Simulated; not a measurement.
# Mo2Cl6, PBE: a self-consistent calculation at fixed positions

Program: an electronic-structure code (development build), plane waves with its own PAW datasets. The cell matches entry 5910110 of the Crystallography Open Database, at 1.004 times its volume per atom.

## Input

Lengths are in Å, energies in eV and positions fractional. Keys for the starting density, mixing and convergence are left out.

```yaml
crystal:
  lattice:
    - [3.050507, 4.879709, 0.0]
    - [3.050507, -4.879709, 0.0]
    - [4.137172, 0.0, -5.99718]
  atoms:
    - { symbol: Mo, position: [0.1417, 0.8583, 0.0] }
    - { symbol: Mo, position: [0.8583, 0.1417, 0.0] }
    - { symbol: Cl, position: [0.672, 0.332, 0.777] }
    - { symbol: Cl, position: [0.668, 0.328, 0.223] }
    - { symbol: Cl, position: [0.328, 0.668, 0.223] }
    - { symbol: Cl, position: [0.332, 0.672, 0.777] }
    - { symbol: Cl, position: [0.008, 0.008, 0.726] }
    - { symbol: Cl, position: [0.992, 0.992, 0.274] }
kpoints:
  mp_grid: { grid: [4, 4, 3], shift: [0.0, 0.0, 0.0] }
magnetization:
  spin_polarized: false
scf:
  occupations: { method: fermi_dirac }
  lower_state_search: "off"
hamiltonian:
  pseudopotentials: { kind: paw }
  xc: pbe
basis:
  ecutwfc: 420
```

## Result

- Free energy: -16395.4116 eV per cell, -2049.4265 eV per atom (its zero depends on the PAW datasets)
- Energy extrapolated to zero smearing: -16395.3371 eV per cell
- Valence electrons: 70
- k-points at the start of the run: 17
- Spin: not polarised

Electrons near each atom are the smooth valence density's integral over a sphere (radii in Å: Mo 1.40, Cl 1.28). The spheres may overlap, only waves up to 11 Å⁻¹ are summed, and the values aren't ionic charges.

| Atom | Electrons |
|---|---|
| Mo 1 | 12.56 |
| Mo 2 | 12.56 |
| Cl 3 | 6.24 |
| Cl 4 | 6.24 |
| Cl 5 | 6.24 |
| Cl 6 | 6.24 |
| Cl 7 | 6.27 |
| Cl 8 | 6.27 |

Long-wave Fourier components of the smooth valence density, as its integral over the cell times exp(-iG·r), in electrons:

| h k l | d, Å | Re | Im |
|---|---|---|---|
| 0 0 1 | 5.997 | 25.6 | 0.00 |
| 0 1 1 | 4.985 | 10.7 | 0.00 |
| 1 0 1 | 4.985 | 10.7 | 0.00 |
| 1 -1 0 | 4.880 | -5.21 | 0.00 |
| 0 1 0 | 4.465 | 13.3 | 0.00 |
| 1 0 0 | 4.465 | 13.3 | 0.00 |
| 1 -1 1 | 3.785 | -6.63 | 0.00 |
| 1 -1 -1 | 3.785 | -6.63 | 0.00 |
| 0 1 2 | 3.411 | 10.2 | 0.00 |
| 1 0 2 | 3.411 | 10.2 | 0.00 |
| 1 1 1 | 3.002 | 17.7 | 0.00 |
| 0 0 2 | 2.999 | -4.35 | 0.00 |
| 0 1 -1 | 2.940 | 7.11 | 0.00 |
| 1 0 -1 | 2.940 | 7.11 | 0.00 |

This state isn't known to be the ground state.
